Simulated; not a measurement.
# NiTe, a composed functional: a self-consistent calculation at fixed positions

Program: an electronic-structure code (development build), plane waves with its own PAW datasets. The cell is a known structure type with other elements put in, then strained and with its atoms displaced. It was generated, and needn't be a real material.

## Input

Lengths are in Å, energies in eV and positions fractional. Keys for the starting density, mixing and convergence are left out.

```yaml
crystal:
  lattice:
    - [3.783904, -0.041873, 0.009187]
    - [-0.041873, 3.741728, -0.000313]
    - [0.009187, -0.000313, 3.755586]
  atoms:
    - { symbol: Ni, position: [0.985021, 0.958718, 0.937238] }
    - { symbol: Te, position: [0.50456, 0.548428, 0.530457] }
kpoints:
  mp_grid: { grid: [3, 3, 3], shift: [0, 0, 0] }
magnetization:
  spin_polarized: false
scf:
  occupations: { method: fermi_dirac }
hamiltonian:
  pseudopotentials: { kind: paw }
  xc:
    exchange: pbe
    correlation: pbe
    exx: [{ coeff: 0.314, omega: 0.471 }, { coeff: 0.122 }]
basis:
  ecutwfc: 420
```

## Result

The hybrid ran on the mesh above. Its free energy and density were then corrected to a 5×5×5 mesh, by adding the change that a PBE run showed between the two meshes.

- Free energy: -12820.8818 eV per cell, -6410.4409 eV per atom (its zero depends on the PAW datasets)
- Valence electrons: 34
- k-points at the start of the run: 14
- Spin: not polarised

Electrons near each atom are the smooth valence density's integral over a sphere (radii in Å: Ni 1.38, Te 1.40). The spheres may overlap, only waves up to 11 Å⁻¹ are summed, and the values aren't ionic charges.

| Atom | Electrons |
|---|---|
| Ni 1 | 17.04 |
| Te 2 | 13.86 |

Long-wave Fourier components of the smooth valence density, as its integral over the cell times exp(-iG·r), in electrons:

| h k l | d, Å | Re | Im |
|---|---|---|---|
| 1 0 0 | 3.783 | 3.80 | 1.74 |
| 0 0 1 | 3.756 | 2.91 | 7.90 |
| 0 1 0 | 3.741 | 3.88 | 7.19 |
| 1 -1 0 | 2.690 | 20.8 | 0.13 |
| 1 0 1 | 2.672 | 19.5 | 4.29 |
| 1 0 -1 | 2.659 | 20.5 | -2.49 |
| 0 1 -1 | 2.651 | 20.9 | -2.66 |
| 0 1 1 | 2.650 | 17.4 | 3.95 |
| 1 1 0 | 2.631 | 19.7 | 1.80 |
| 1 -1 1 | 2.191 | 4.37 | 2.02 |
| 1 -1 -1 | 2.183 | 3.65 | -9.05 |
| 1 1 1 | 2.158 | 2.56 | 11.0 |
| 1 1 -1 | 2.151 | 4.71 | 0.48 |
| 2 0 0 | 1.892 | 15.6 | 1.60 |

This state isn't known to be the ground state.
